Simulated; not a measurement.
# Hg2Lu2Ag2Sb2Li4, r2SCAN: a self-consistent calculation at fixed positions

Program: an electronic-structure code (development build), plane waves with its own PAW datasets. The cell is a stack of two films. It was generated, and needn't be a real material.

## Input

Lengths are in Å, energies in eV and positions fractional. Keys for the starting density, mixing and convergence are left out.

```yaml
crystal:
  lattice:
    - [4.190474, 0.018769, -0.012271]
    - [-0.018769, -4.103911, 0.012876]
    - [-0.044063, -0.046236, 14.454736]
  atoms:
    - { symbol: Hg, position: [0.465997, 0.282908, 0.043639] }
    - { symbol: Hg, position: [0.355963, 0.255334, 0.218856] }
    - { symbol: Lu, position: [0.906394, 0.808995, 0.115281] }
    - { symbol: Lu, position: [0.898131, 0.849319, 0.326394] }
    - { symbol: Ag, position: [0.989444, 0.484141, 0.608898] }
    - { symbol: Ag, position: [0.526788, 0.067279, 0.902747] }
    - { symbol: Sb, position: [0.578202, 0.494643, 0.469901] }
    - { symbol: Sb, position: [0.093829, 0.075665, 0.766873] }
    - { symbol: Li, position: [0.490536, 0.029937, 0.603531] }
    - { symbol: Li, position: [0.025105, 0.551229, 0.884069] }
    - { symbol: Li, position: [0.057147, 0.019561, 0.481646] }
    - { symbol: Li, position: [0.504371, 0.502159, 0.744039] }
kpoints:
  mp_grid: { grid: [4, 5, 2], shift: [0.0, 0.5, 0.0] }
magnetization:
  spin_polarized: false
scf:
  occupations: { method: fermi_dirac }
  lower_state_search: "off"
hamiltonian:
  pseudopotentials: { kind: paw }
  xc: r2scan
basis:
  ecutwfc: 500
```

## Result

- Free energy: -86170.3688 eV per cell, -7180.8641 eV per atom (its zero depends on the PAW datasets)
- Energy extrapolated to zero smearing: -86170.2856 eV per cell
- Valence electrons: 170
- k-points at the start of the run: 22
- Spin: not polarised

Electrons near each atom are the smooth valence density's integral over a sphere (radii in Å: Hg 1.40, Lu 1.40, Ag 1.40, Sb 1.40, Li 1.40). The spheres may overlap, only waves up to 11 Å⁻¹ are summed, and the values aren't ionic charges.

| Atom | Electrons |
|---|---|
| Hg 1 | 19.02 |
| Hg 2 | 18.76 |
| Lu 3 | 22.77 |
| Lu 4 | 22.84 |
| Ag 5 | 18.13 |
| Ag 6 | 18.39 |
| Sb 7 | 13.27 |
| Sb 8 | 13.28 |
| Li 9 | 2.73 |
| Li 10 | 2.72 |
| Li 11 | 2.89 |
| Li 12 | 2.81 |

Long-wave Fourier components of the smooth valence density, as its integral over the cell times exp(-iG·r), in electrons:

| h k l | d, Å | Re | Im |
|---|---|---|---|
| 0 0 1 | 14.454 | 14.5 | -21.9 |
| 0 0 2 | 7.227 | -1.93 | -12.9 |
| 0 0 3 | 4.818 | -2.02 | -0.01 |
| 1 0 0 | 4.190 | 7.44 | 9.06 |
| 0 1 0 | 4.104 | 12.7 | -8.91 |
| 1 0 -1 | 4.031 | -33.3 | -4.51 |
| 1 0 1 | 4.018 | -12.7 | -8.58 |
| 0 1 1 | 3.954 | 42.5 | -19.7 |
| 0 1 -1 | 3.941 | 9.47 | -7.77 |
| 1 0 -2 | 3.634 | -19.6 | 29.7 |
| 1 0 2 | 3.616 | -32.0 | -3.60 |
| 0 0 4 | 3.614 | -14.8 | -17.8 |
| 0 1 2 | 3.578 | -23.6 | 21.1 |
| 0 1 -2 | 3.559 | -16.3 | -28.3 |

This state isn't known to be the ground state.
